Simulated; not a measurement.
# MnBi2Te4, PBE: a self-consistent calculation at fixed positions

Program: an electronic-structure code (development build), plane waves with its own PAW datasets. The cell is strained, with displaced atoms. It was generated, and needn't be a real material.

## Input

Lengths are in Å, energies in eV and positions fractional. Keys for the starting density, mixing and convergence are left out.

```yaml
crystal:
  lattice:
    - [2.220112, 3.793283, -0.014864]
    - [-2.171273, 3.765086, -0.022849]
    - [0.008847, -2.58797, 14.062726]
  atoms:
    - { symbol: Mn, position: [0.015303, 0.015497, 0.998102] }
    - { symbol: Bi, position: [0.424004, 0.437578, 0.270848] }
    - { symbol: Bi, position: [0.579142, 0.567643, 0.720245] }
    - { symbol: Te, position: [0.134997, 0.130288, 0.401245] }
    - { symbol: Te, position: [0.862957, 0.87065, 0.595404] }
    - { symbol: Te, position: [0.28037, 0.324449, 0.881305] }
    - { symbol: Te, position: [0.700293, 0.720153, 0.118673] }
kpoints:
  mp_grid: { grid: [5, 5, 2], shift: [0.5, 0.5, 0.5] }
magnetization:
  spin_polarized: false
scf:
  occupations: { method: fermi_dirac }
  lower_state_search: "off"
hamiltonian:
  pseudopotentials: { kind: paw }
  xc: pbe
basis:
  ecutwfc: 420
```

## Result

- Free energy: -56610.3310 eV per cell, -8087.1901 eV per atom (its zero depends on the PAW datasets)
- Energy extrapolated to zero smearing: -56610.1428 eV per cell
- Valence electrons: 109
- k-points at the start of the run: 25
- Spin: not polarised

Electrons near each atom are the smooth valence density's integral over a sphere (radii in Å: Mn 1.40, Bi 1.40, Te 1.40). The spheres may overlap, only waves up to 11 Å⁻¹ are summed, and the values aren't ionic charges.

| Atom | Electrons |
|---|---|
| Mn 1 | 13.88 |
| Bi 2 | 12.65 |
| Bi 3 | 12.66 |
| Te 4 | 14.01 |
| Te 5 | 14.02 |
| Te 6 | 14.00 |
| Te 7 | 14.01 |

Long-wave Fourier components of the smooth valence density, as its integral over the cell times exp(-iG·r), in electrons:

| h k l | d, Å | Re | Im |
|---|---|---|---|
| 0 0 1 | 14.050 | 7.51 | -0.22 |
| 0 0 2 | 7.025 | 1.31 | -0.81 |
| 0 0 3 | 4.683 | 13.7 | 1.49 |
| 1 0 0 | 3.802 | 3.66 | -1.22 |
| 1 1 -1 | 3.767 | 3.79 | -1.16 |
| 1 0 -1 | 3.758 | 2.17 | -2.83 |
| 0 1 0 | 3.758 | 2.12 | 0.12 |
| 0 1 -1 | 3.722 | -0.62 | 1.05 |
| 1 1 0 | 3.713 | 2.68 | -1.10 |
| 1 0 1 | 3.588 | -5.31 | -0.81 |
| 1 1 -2 | 3.568 | -5.83 | -2.38 |
| 0 1 1 | 3.545 | -5.60 | -2.38 |
| 0 0 4 | 3.512 | -11.4 | 1.50 |
| 1 0 -2 | 3.480 | -7.33 | -3.32 |

This state isn't known to be the ground state.
